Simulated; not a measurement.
# Cd4F8P, PBE: a self-consistent calculation at fixed positions

Program: an electronic-structure code (development build), plane waves with its own PAW datasets. The cell is a crystal's, with a point defect. It was generated, and needn't be a real material.

## Input

Lengths are in Å, energies in eV and positions fractional. Keys for the starting density, mixing and convergence are left out.

```yaml
crystal:
  lattice:
    - [-2.870171, 0.03633, 2.722918]
    - [2.833885, -5.333311, 2.613973]
    - [2.67394, 5.246025, 2.599346]
  atoms:
    - { symbol: Cd, position: [0.034915, 0.973989, 0.99381] }
    - { symbol: Cd, position: [0.002262, 0.487514, 0.545565] }
    - { symbol: Cd, position: [0.530488, 0.004992, 0.464746] }
    - { symbol: Cd, position: [0.553735, 0.488649, 0.996976] }
    - { symbol: F, position: [0.043015, 0.116724, 0.330758] }
    - { symbol: F, position: [0.900979, 0.629764, 0.892856] }
    - { symbol: F, position: [0.441493, 0.12288, 0.882442] }
    - { symbol: F, position: [0.576681, 0.622258, 0.391653] }
    - { symbol: F, position: [0.885939, 0.382504, 0.117694] }
    - { symbol: F, position: [0.972138, 0.902917, 0.686693] }
    - { symbol: F, position: [0.464274, 0.406921, 0.603077] }
    - { symbol: F, position: [0.503761, 0.846385, 0.095236] }
    - { symbol: P, position: [0.450803, 0.260292, 0.263721] }
kpoints:
  mp_grid: { grid: [5, 3, 3], shift: [0.0, 0.0, 0.0] }
magnetization:
  spin_polarized: false
scf:
  occupations: { method: fermi_dirac }
  lower_state_search: "off"
hamiltonian:
  pseudopotentials: { kind: paw }
  xc: pbe
basis:
  ecutwfc: 420
```

## Result

- Free energy: -40231.9825 eV per cell, -3094.7679 eV per atom (its zero depends on the PAW datasets)
- Energy extrapolated to zero smearing: -40231.9530 eV per cell
- Valence electrons: 141
- k-points at the start of the run: 23
- Spin: not polarised

Electrons near each atom are the smooth valence density's integral over a sphere (radii in Å: Cd 1.40, F 0.96, P 1.39). The spheres may overlap, only waves up to 11 Å⁻¹ are summed, and the values aren't ionic charges.

| Atom | Electrons |
|---|---|
| Cd 1 | 19.21 |
| Cd 2 | 18.87 |
| Cd 3 | 18.67 |
| Cd 4 | 19.53 |
| F 5 | 6.78 |
| F 6 | 6.84 |
| F 7 | 6.72 |
| F 8 | 6.70 |
| F 9 | 6.85 |
| F 10 | 6.77 |
| F 11 | 6.79 |
| F 12 | 6.74 |
| P 13 | 4.71 |

Long-wave Fourier components of the smooth valence density, as its integral over the cell times exp(-iG·r), in electrons:

| h k l | d, Å | Re | Im |
|---|---|---|---|
| 0 1 0 | 6.223 | -1.21 | -2.62 |
| 0 0 1 | 6.092 | 5.12 | -1.12 |
| 0 1 -1 | 5.288 | 7.88 | 11.2 |
| 1 0 0 | 3.950 | -3.56 | 10.2 |
| 0 1 1 | 3.786 | -2.00 | -0.72 |
| 1 -1 0 | 3.420 | 7.99 | -15.8 |
| 1 0 -1 | 3.365 | 0.14 | -7.01 |
| 1 0 1 | 3.266 | 4.38 | 11.6 |
| 1 1 0 | 3.256 | -2.79 | -9.16 |
| 0 2 -1 | 3.224 | -0.80 | -0.50 |
| 1 -1 1 | 3.192 | 45.8 | -15.3 |
| 0 1 -2 | 3.169 | -5.35 | -12.7 |
| 1 1 -1 | 3.138 | 53.9 | -8.49 |
| 0 2 0 | 3.111 | 55.4 | 6.72 |

This state isn't known to be the ground state.
